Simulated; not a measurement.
# TaS2, a composed functional: a self-consistent calculation at fixed positions

Program: an electronic-structure code (development build), plane waves with its own PAW datasets. The system is an isolated atom, molecule or cluster in a periodic box.

## Input

Lengths are in Å, energies in eV and positions fractional. Keys for the starting density, mixing and convergence are left out.

```yaml
crystal:
  lattice:
    - [12.652918, 0.0, 0.0]
    - [0.0, 12.970683, 0.0]
    - [0.0, 0.0, 14.361172]
  atoms:
    - { symbol: Ta, position: [0.441192307, 0.445191219, 0.491056629] }
    - { symbol: S, position: [0.487034645, 0.569616341, 0.388712688] }
    - { symbol: S, position: [0.558807693, 0.430383659, 0.611287312] }
kpoints:
  mp_grid: { grid: [1, 1, 1], shift: [0.0, 0.0, 0.0] }
magnetization:
  spin_polarized: true
scf:
  occupations: { method: methfessel_paxton, width: 0.1404 }
hamiltonian:
  pseudopotentials: { kind: paw }
  xc: { exchange: r2scan, correlation: pbe }
basis:
  ecutwfc: 500
```

## Result

- Free energy: -11751.1455 eV per cell, -3917.0485 eV per atom (its zero depends on the PAW datasets)
- Energy extrapolated to zero smearing: -11751.1455 eV per cell
- Valence electrons: 25
- k-points at the start of the run: 1
- Spin: collinear
- Total spin moment of the cell: about 1.0 μB

Electrons near each atom are the smooth valence density's integral over a sphere (radii in Å: Ta 1.40, S 1.32). The spheres may overlap, only waves up to 11 Å⁻¹ are summed, and the values aren't ionic charges. The spin moments are the program's own, from other spheres that don't overlap.

| Atom | Electrons | Spin moment, μB |
|---|---|---|
| Ta 1 | 11.05 | 0.48 |
| S 2 | 5.28 | -0.08 |
| S 3 | 5.25 | -0.09 |

Long-wave Fourier components of the smooth valence density, as its integral over the cell times exp(-iG·r), in electrons:

| h k l | d, Å | Re | Im |
|---|---|---|---|
| 0 0 1 | 14.361 | -21.2 | -0.65 |
| 0 1 0 | 12.971 | -22.1 | -3.92 |
| 1 0 0 | 12.653 | -22.7 | -2.48 |
| 0 1 1 | 9.626 | 21.8 | 4.39 |
| 0 1 -1 | 9.626 | 16.0 | 3.15 |
| 1 0 1 | 9.494 | 17.5 | 3.55 |
| 1 0 -1 | 9.494 | 21.1 | 1.94 |
| 1 1 0 | 9.057 | 19.9 | 5.77 |
| 1 -1 0 | 9.057 | 20.3 | -1.07 |
| 1 1 1 | 7.661 | -17.8 | -6.20 |
| 1 1 -1 | 7.661 | -15.7 | -5.61 |
| 1 -1 1 | 7.661 | -13.3 | -0.46 |
| 1 -1 -1 | 7.661 | -21.9 | 1.94 |
| 0 0 2 | 7.181 | 12.7 | 1.17 |

This state isn't known to be the ground state.
